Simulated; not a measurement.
# MnSnIr, r2SCAN: a self-consistent calculation at fixed positions

Program: an electronic-structure code (development build), plane waves with its own PAW datasets. The cell is a slab in vacuum. It was generated, and needn't be a real material.

## Input

Lengths are in Å, energies in eV and positions fractional. Keys for the starting density, mixing and convergence are left out.

```yaml
crystal:
  lattice:
    - [4.453045, 0.0, 0.0]
    - [-0.148727, 4.502818, 0.0]
    - [0.0, 0.0, 12.633329]
  atoms:
    - { symbol: Mn, position: [0.077792, 0.852534, 0.062534] }
    - { symbol: Sn, position: [0.639709, 0.889864, 0.186477] }
    - { symbol: Ir, position: [0.624755, 0.356138, 0.072757] }
kpoints:
  mp_grid: { grid: [4, 4, 1], shift: [0.0, 0.5, 0.0] }
magnetization:
  spin_polarized: false
scf:
  occupations: { method: fermi_dirac, width: 0.0288 }
  lower_state_search: "off"
hamiltonian:
  pseudopotentials: { kind: paw }
  xc: r2scan
basis:
  ecutwfc: 500
```

## Result

- Free energy: -21883.2955 eV per cell, -7294.4318 eV per atom (its zero depends on the PAW datasets)
- Energy extrapolated to zero smearing: -21883.2895 eV per cell
- Valence electrons: 46
- k-points at the start of the run: 8
- Spin: not polarised

Electrons near each atom are the smooth valence density's integral over a sphere (radii in Å: Mn 1.40, Sn 1.40, Ir 1.40). The spheres may overlap, only waves up to 11 Å⁻¹ are summed, and the values aren't ionic charges.

| Atom | Electrons |
|---|---|
| Mn 1 | 13.90 |
| Sn 2 | 12.29 |
| Ir 3 | 15.66 |

Long-wave Fourier components of the smooth valence density, as the integral over the cell of the density times exp(-iG·r), in electrons:

| h k l | d, Å | Re | Im |
|---|---|---|---|
| 0 0 1 | 12.633 | 33.5 | -25.3 |
| 0 0 2 | 6.317 | 10.2 | -30.2 |
| 0 1 0 | 4.503 | 7.36 | 6.18 |
| 1 0 0 | 4.451 | -5.18 | 11.7 |
| 0 1 1 | 4.242 | 7.97 | -4.14 |
| 0 1 -1 | 4.242 | -2.60 | 8.96 |
| 0 0 3 | 4.211 | -2.60 | -20.1 |
| 1 0 1 | 4.198 | 8.26 | 11.9 |
| 1 0 -1 | 4.198 | -9.88 | 0.12 |
| 0 1 2 | 3.667 | -1.11 | -7.72 |
| 0 1 -2 | 3.667 | -8.08 | 0.99 |
| 1 0 2 | 3.638 | 14.2 | -0.04 |
| 1 0 -2 | 3.638 | -1.72 | -7.40 |
| 1 -1 0 | 3.219 | 0.41 | -12.5 |

This state isn't known to be the ground state. Spin polarisation was switched off, and a magnetic state may lie much lower.
